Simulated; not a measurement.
# Sb8, PBE: a self-consistent calculation at fixed positions

Program: an electronic-structure code (development build), plane waves with its own PAW datasets. The cell is a slab in vacuum. It was generated, and needn't be a real material.

## Input

Lengths are in Å, energies in eV and positions fractional. Keys for the starting density, mixing and convergence are left out.

```yaml
crystal:
  lattice:
    - [3.062732, 0.0, 0.0]
    - [-0.019522, 3.073138, 0.0]
    - [0.0, 0.0, 39.07471166]
  atoms:
    - { symbol: Sb, position: [0.024454, 0.973504, 0.217532] }
    - { symbol: Sb, position: [0.927261, 0.011758, 0.29593499] }
    - { symbol: Sb, position: [0.986363, 0.011737, 0.38277128] }
    - { symbol: Sb, position: [0.919005, 0.99659, 0.46384767] }
    - { symbol: Sb, position: [0.974527, 0.070932, 0.54385111] }
    - { symbol: Sb, position: [0.981249, 0.982005, 0.62823711] }
    - { symbol: Sb, position: [0.920171, 0.012127, 0.70429946] }
    - { symbol: Sb, position: [0.930306, 0.926836, 0.78246801] }
kpoints:
  mp_grid: { grid: [6, 6, 1], shift: [0.0, 0.0, 0.0] }
magnetization:
  spin_polarized: false
scf:
  occupations: { method: fermi_dirac }
  lower_state_search: "off"
hamiltonian:
  pseudopotentials: { kind: paw }
  xc: pbe
efield:
  axis: 3
  dipole_correction: true
  amplitude: -0.274
basis:
  ecutwfc: 420
```

## Result

- Free energy: -51875.4068 eV per cell, -6484.4258 eV per atom (its zero depends on the PAW datasets)
- Energy extrapolated to zero smearing: -51875.3266 eV per cell
- Valence electrons: 120
- k-points at the start of the run: 20
- Spin: not polarised

Electrons near each atom are the smooth valence density's integral over a sphere (radii in Å: Sb 1.40). The spheres may overlap, only waves up to 11 Å⁻¹ are summed, and the values aren't ionic charges.

| Atom | Electrons |
|---|---|
| Sb 1 | 13.00 |
| Sb 2 | 13.00 |
| Sb 3 | 13.00 |
| Sb 4 | 13.02 |
| Sb 5 | 13.01 |
| Sb 6 | 13.03 |
| Sb 7 | 13.04 |
| Sb 8 | 13.01 |

Long-wave Fourier components of the smooth valence density, as its integral over the cell times exp(-iG·r), in electrons:

| h k l | d, Å | Re | Im |
|---|---|---|---|
| 0 0 1 | 39.075 | -52.8 | 1.47 |
| 0 0 2 | 19.537 | -25.2 | -1.25 |
| 0 0 3 | 13.025 | 3.79 | -0.55 |
| 0 0 4 | 9.769 | 17.9 | 2.35 |
| 0 0 5 | 7.815 | 8.16 | -2.43 |
| 0 0 6 | 6.513 | -5.39 | 0.20 |
| 0 0 7 | 5.582 | -13.0 | 2.91 |
| 0 0 8 | 4.884 | -4.55 | -4.39 |
| 0 0 9 | 4.342 | 7.04 | 2.43 |
| 0 0 10 | 3.908 | 16.3 | 2.92 |
| 0 0 11 | 3.552 | 12.7 | -9.25 |
| 0 0 12 | 3.256 | -67.3 | 13.0 |
| 0 1 0 | 3.073 | 70.1 | 0.80 |
| 0 1 1 | 3.064 | -33.6 | 4.65 |

This state isn't known to be the ground state.
